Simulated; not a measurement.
# K2LiAlF7, r2SCAN: a self-consistent calculation at fixed positions

Program: an electronic-structure code (development build), plane waves with its own PAW datasets. The cell is a crystal's, with a point defect. It was generated, and needn't be a real material.

## Input

Lengths are in Å, energies in eV and positions fractional. Keys for the starting density, mixing and convergence are left out.

```yaml
crystal:
  lattice:
    - [-0.086879, 3.960828, 3.883261]
    - [3.95176, -0.091051, 3.887432]
    - [3.98875, 4.00199, -0.128041]
  atoms:
    - { symbol: K, position: [0.255906, 0.240598, 0.250757] }
    - { symbol: K, position: [0.741852, 0.750928, 0.773103] }
    - { symbol: Li, position: [0.513497, 0.514489, 0.497369] }
    - { symbol: Al, position: [0.997008, 0.013627, 0.987218] }
    - { symbol: F, position: [0.765952, 0.203148, 0.25072] }
    - { symbol: F, position: [0.243, 0.750388, 0.230469] }
    - { symbol: F, position: [0.222498, 0.753319, 0.766092] }
    - { symbol: F, position: [0.763687, 0.234752, 0.777269] }
    - { symbol: F, position: [0.225347, 0.217442, 0.806073] }
    - { symbol: F, position: [0.760627, 0.782061, 0.236207] }
    - { symbol: F, position: [0.41729, 0.602196, 0.215669] }
kpoints:
  mp_grid: { grid: [4, 4, 4], shift: [0.0, 0.5, 0.0] }
magnetization:
  spin_polarized: false
scf:
  occupations: { method: fermi_dirac, width: 0.0409 }
  lower_state_search: "off"
hamiltonian:
  pseudopotentials: { kind: paw }
  xc: r2scan
total_charge: 1
basis:
  ecutwfc: 500
```

## Result

- Free energy: -9500.1312 eV per cell, -863.6483 eV per atom (its zero depends on the PAW datasets)
- Energy extrapolated to zero smearing: -9500.1312 eV per cell
- Valence electrons: 72
- k-points at the start of the run: 32
- Spin: not polarised

Electrons near each atom are the smooth valence density's integral over a sphere (radii in Å: K 1.40, Li 1.40, Al 1.40, F 0.96). The spheres may overlap, only waves up to 11 Å⁻¹ are summed, and the values aren't ionic charges.

| Atom | Electrons |
|---|---|
| K 1 | 7.85 |
| K 2 | 7.88 |
| Li 3 | 3.73 |
| Al 4 | 4.28 |
| F 5 | 6.79 |
| F 6 | 8.91 |
| F 7 | 6.75 |
| F 8 | 6.78 |
| F 9 | 6.80 |
| F 10 | 6.78 |
| F 11 | 8.91 |

Long-wave Fourier components of the smooth valence density, as its integral over the cell times exp(-iG·r), in electrons:

| h k l | d, Å | Re | Im |
|---|---|---|---|
| 0 0 1 | 4.694 | 6.55 | -6.08 |
| 0 1 0 | 4.635 | -0.20 | 3.62 |
| 1 0 0 | 4.629 | -2.88 | -2.17 |
| 1 1 1 | 4.496 | 2.89 | -5.24 |
| 1 0 1 | 4.025 | -0.41 | 4.47 |
| 0 1 1 | 4.012 | 5.09 | 3.36 |
| 1 1 0 | 3.946 | 8.78 | 0.32 |
| 0 1 -1 | 2.866 | -1.68 | -2.77 |
| 1 -1 0 | 2.860 | 3.99 | 6.64 |
| 1 0 -1 | 2.859 | 2.97 | -6.96 |
| 1 1 2 | 2.823 | -3.62 | -5.58 |
| 2 1 1 | 2.772 | -1.52 | 5.74 |
| 1 2 1 | 2.770 | 4.06 | 2.34 |
| 1 -1 1 | 2.446 | 5.68 | -1.65 |

This state isn't known to be the ground state.
